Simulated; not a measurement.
# LiCl, HSE06: a self-consistent calculation at fixed positions

Program: an electronic-structure code (development build), plane waves with its own PAW datasets. The cell is strained, with displaced atoms. It was generated, and needn't be a real material.

## Input

Lengths are in Å, energies in eV and positions fractional. Keys for the starting density, mixing and convergence are left out.

```yaml
crystal:
  lattice:
    - [-0.044181, 2.567909, 2.619905]
    - [2.481277, 0.006435, 2.569288]
    - [2.4843, 2.520315, 0.003412]
  atoms:
    - { symbol: Li, position: [0.017008, 0.963601, 0.993851] }
    - { symbol: Cl, position: [0.503883, 0.486335, 0.511456] }
kpoints:
  mp_grid: { grid: [4, 4, 4], shift: [0, 0, 0] }
magnetization:
  spin_polarized: false
scf:
  occupations: { method: fermi_dirac }
hamiltonian:
  pseudopotentials: { kind: paw }
  xc: hse06
basis:
  ecutwfc: 420
```

## Result

The hybrid ran on the mesh above. Its free energy and density were then corrected to a 6×6×6 mesh, by adding the change that a PBE run showed between the two meshes.

- Free energy: -1288.6791 eV per cell, -644.3396 eV per atom (its zero depends on the PAW datasets)
- Valence electrons: 10
- k-points at the start of the run: 36
- Spin: not polarised

Electrons near each atom are the smooth valence density's integral over a sphere (radii in Å: Li 1.40, Cl 1.28). The spheres may overlap, only waves up to 11 Å⁻¹ are summed, and the values aren't ionic charges.

| Atom | Electrons |
|---|---|
| Li 1 | 2.70 |
| Cl 2 | 6.30 |

Long-wave Fourier components of the smooth valence density, as its integral over the cell times exp(-iG·r), in electrons:

| h k l | d, Å | Re | Im |
|---|---|---|---|
| 1 0 0 | 2.994 | -1.74 | -0.12 |
| 1 1 1 | 2.925 | -1.65 | 0.34 |
| 0 0 1 | 2.921 | -1.61 | 0.33 |
| 0 1 0 | 2.917 | -1.65 | 0.13 |
| 1 1 0 | 2.592 | 4.46 | 0.38 |
| 1 0 1 | 2.540 | 4.32 | -0.37 |
| 0 1 1 | 2.504 | 4.18 | 0.48 |
| 2 1 1 | 1.833 | 2.38 | 0.04 |
| 1 0 -1 | 1.818 | 2.31 | -0.16 |
| 1 -1 0 | 1.798 | 2.18 | -0.56 |
| 0 1 -1 | 1.796 | 2.24 | 0.40 |
| 1 2 1 | 1.785 | 2.13 | 0.59 |
| 1 1 2 | 1.769 | 2.16 | 0.21 |
| 2 1 0 | 1.575 | 0.93 | 0.00 |

This state isn't known to be the ground state.
